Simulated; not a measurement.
# FeO2Ni, PBE: a self-consistent calculation at fixed positions

Program: an electronic-structure code (development build), plane waves with its own PAW datasets. The cell is a known structure type with other elements put in, at an estimated volume. It was generated, and needn't be a real material.

## Input

Lengths are in Å, energies in eV and positions fractional. Keys for the starting density, mixing and convergence are left out.

```yaml
crystal:
  lattice:
    - [1.47536707, 2.5554068, 0.0]
    - [-1.47536707, 2.5554068, 0.0]
    - [-1.47536707, 0.85179962, 5.5640479]
  atoms:
    - { symbol: Fe, position: [0.5, 0.0, 0.5], spin: 4, spin_axis: [1.0, 0.0, 0.0] }
    - { symbol: O, position: [0.104, 0.792, 0.312] }
    - { symbol: O, position: [0.896, 0.208, 0.688] }
    - { symbol: Ni, position: [0.0, 0.0, 0.0], spin: 2, spin_axis: [1.0, 0.0, 0.0] }
kpoints:
  mp_grid: { grid: [7, 7, 3], shift: [0.0, 0.0, 0.0] }
magnetization:
  noncollinear: true
  spin_orbit: false
  spin_spiral: { q: [0.125, 0.0, 0.0] }
scf:
  occupations: { method: fermi_dirac, width: 0.0661 }
hamiltonian:
  pseudopotentials: { kind: paw }
  xc: pbe
basis:
  ecutwfc: 420
```

## Result

- Free energy: -11453.4939 eV per cell, -2863.3735 eV per atom (its zero depends on the PAW datasets)
- Energy extrapolated to zero smearing: -11453.4627 eV per cell
- Valence electrons: 46
- k-points at the start of the run: 74
- Spin: spinor wavefunctions

Electrons near each atom are the smooth valence density's integral over a sphere (radii in Å: Fe 1.40, O 0.95, Ni 1.38). The spheres may overlap, only waves up to 11 Å⁻¹ are summed, and the values aren't ionic charges. The spin moments are the program's own, under a smooth weight round each atom that overlaps its neighbours', so an atom can show some of a neighbour's spin and they needn't add up to the total. Each is in the spiral's frame at its atom.

| Atom | Electrons | Spin moment (x, y, z), μB |
|---|---|---|
| Fe 1 | 16.19 | 2.89, 0.00, 0.00 |
| O 2 | 5.77 | 0.30, 0.03, 0.00 |
| O 3 | 5.77 | 0.30, -0.03, 0.00 |
| Ni 4 | 18.41 | -0.48, 0.00, 0.00 |

Long-wave Fourier components of the smooth valence density, as its integral over the cell times exp(-iG·r), in electrons:

| h k l | d, Å | Re | Im |
|---|---|---|---|
| 0 0 1 | 5.564 | -1.97 | 0.00 |
| 0 0 2 | 2.782 | 17.9 | 0.00 |
| 0 1 1 | 2.526 | 8.34 | 0.00 |
| 1 0 0 | 2.526 | 8.34 | 0.00 |
| 1 1 0 | 2.526 | 8.34 | 0.00 |
| 0 1 0 | 2.443 | 24.0 | 0.00 |
| 1 0 -1 | 2.443 | 24.0 | 0.00 |
| 1 1 1 | 2.443 | 24.0 | 0.00 |
| 1 0 1 | 2.179 | 14.5 | 0.00 |
| 0 1 2 | 2.179 | 14.5 | 0.00 |
| 1 1 -1 | 2.179 | 14.5 | 0.00 |
| 0 1 -1 | 2.029 | -4.00 | 0.00 |
| 1 0 -2 | 2.029 | -4.00 | 0.00 |
| 1 1 2 | 2.029 | -4.00 | 0.00 |

This state isn't known to be the ground state.
